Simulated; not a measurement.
# Ba2Si2Zn2, r2SCAN: a self-consistent calculation at fixed positions

Program: an electronic-structure code (development build), plane waves with its own PAW datasets. The cell is a slab in vacuum. It was generated, and needn't be a real material.

## Input

Lengths are in Å, energies in eV and positions fractional. Keys for the starting density, mixing and convergence are left out.

```yaml
crystal:
  lattice:
    - [4.335808, 0.0, 0.0]
    - [0.214704, -9.584411, 0.0]
    - [0.0, 0.0, 13.921675]
  atoms:
    - { symbol: Ba, position: [0.4309, 0.024879, 0.231489] }
    - { symbol: Ba, position: [0.447883, 0.463227, 0.225122] }
    - { symbol: Si, position: [0.462487, 0.24865, 0.064143] }
    - { symbol: Si, position: [0.948998, 0.750558, 0.141055] }
    - { symbol: Zn, position: [0.443995, 0.759291, 0.046549] }
    - { symbol: Zn, position: [0.906871, 0.250587, 0.133448] }
kpoints:
  mp_grid: { grid: [4, 2, 1], shift: [0.0, 0.0, 0.0] }
magnetization:
  spin_polarized: false
scf:
  occupations: { method: fermi_dirac, width: 0.0305 }
  lower_state_search: "off"
hamiltonian:
  pseudopotentials: { kind: paw }
  xc: r2scan
basis:
  ecutwfc: 500
```

## Result

- Free energy: -19855.0084 eV per cell, -3309.1681 eV per atom (its zero depends on the PAW datasets)
- Energy extrapolated to zero smearing: -19854.9957 eV per cell
- Valence electrons: 52
- k-points at the start of the run: 6
- Spin: not polarised

Electrons near each atom are the smooth valence density's integral over a sphere (radii in Å: Ba 1.40, Si 1.40, Zn 1.40). The spheres may overlap, only waves up to 11 Å⁻¹ are summed, and the values aren't ionic charges.

| Atom | Electrons |
|---|---|
| Ba 1 | 7.34 |
| Ba 2 | 7.37 |
| Si 3 | 3.24 |
| Si 4 | 3.01 |
| Zn 5 | 11.00 |
| Zn 6 | 11.45 |

Long-wave Fourier components of the smooth valence density, as its integral over the cell times exp(-iG·r), in electrons:

| h k l | d, Å | Re | Im |
|---|---|---|---|
| 0 0 1 | 13.922 | 27.9 | -35.1 |
| 0 1 0 | 9.584 | 0.78 | -3.44 |
| 0 1 1 | 7.894 | -6.58 | 1.37 |
| 0 1 -1 | 7.894 | 7.26 | 2.04 |
| 0 0 2 | 6.961 | -5.50 | -27.3 |
| 0 1 2 | 5.632 | -4.48 | 10.1 |
| 0 1 -2 | 5.632 | 5.05 | 9.81 |
| 0 2 0 | 4.792 | -14.2 | 2.08 |
| 0 0 3 | 4.641 | -8.16 | -5.89 |
| 0 2 1 | 4.531 | -17.1 | 4.09 |
| 0 2 -1 | 4.531 | -19.4 | -1.39 |
| 1 0 0 | 4.335 | -11.1 | -1.72 |
| 0 1 3 | 4.177 | 3.66 | 12.4 |
| 0 1 -3 | 4.177 | -1.79 | 12.6 |

This state isn't known to be the ground state.
